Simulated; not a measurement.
# NP, a composed functional: a self-consistent calculation at fixed positions

Program: an electronic-structure code (development build), plane waves with its own PAW datasets. The cell is a known structure type with other elements put in, at an estimated volume, with no exact symmetry. It was generated, and needn't be a real material.

## Input

Lengths are in Å, energies in eV and positions fractional. Keys for the starting density, mixing and convergence are left out.

```yaml
crystal:
  lattice:
    - [0.01297169, 2.257037, 2.21545503]
    - [2.21041581, 0.04983273, 2.17859399]
    - [2.17182396, 2.18158411, 0.08842458]
  atoms:
    - { symbol: "N", position: [0.973127, 0.89169, 0.04466] }
    - { symbol: P, position: [0.503708, 0.467399, 0.541576] }
kpoints:
  mp_grid: { grid: [7, 7, 7], shift: [0.0, 0.5, 0.5] }
magnetization:
  spin_polarized: false
scf:
  occupations: { method: gaussian, width: 0.273 }
  lower_state_search: "off"
hamiltonian:
  pseudopotentials: { kind: paw }
  xc: { exchange: r2scan, correlation: pbe }
basis:
  ecutwfc: 500
```

## Result

- Free energy: -1141.7217 eV per cell, -570.8609 eV per atom (its zero depends on the PAW datasets)
- Energy extrapolated to zero smearing: -1141.7186 eV per cell
- Valence electrons: 10
- k-points at the start of the run: 172
- Spin: not polarised

Electrons near each atom are the smooth valence density's integral over a sphere (radii in Å: N 1.02, P 1.39). The spheres may overlap, only waves up to 11 Å⁻¹ are summed, and the values aren't ionic charges.

| Atom | Electrons |
|---|---|
| N 1 | 4.86 |
| P 2 | 4.75 |

Long-wave Fourier components of the smooth valence density, as its integral over the cell times exp(-iG·r), in electrons:

| h k l | d, Å | Re | Im |
|---|---|---|---|
| 1 1 1 | 2.572 | 1.38 | 1.53 |
| 1 0 0 | 2.551 | 1.76 | 0.48 |
| 0 1 0 | 2.494 | 1.23 | 1.49 |
| 0 0 1 | 2.435 | 1.73 | -0.53 |
| 1 0 1 | 2.192 | 2.95 | -0.40 |
| 0 1 1 | 2.184 | 2.79 | 0.98 |
| 1 1 0 | 2.150 | 2.04 | 1.96 |
| 2 1 1 | 1.581 | 0.73 | 0.84 |
| 1 -1 0 | 1.557 | 0.86 | -0.54 |
| 1 2 1 | 1.551 | 0.17 | 1.04 |
| 1 1 2 | 1.537 | 0.89 | 0.38 |
| 1 0 -1 | 1.514 | 0.77 | 0.41 |
| 0 1 -1 | 1.492 | 0.39 | 0.72 |
| 2 0 1 | 1.342 | 0.85 | -0.05 |

This state isn't known to be the ground state.
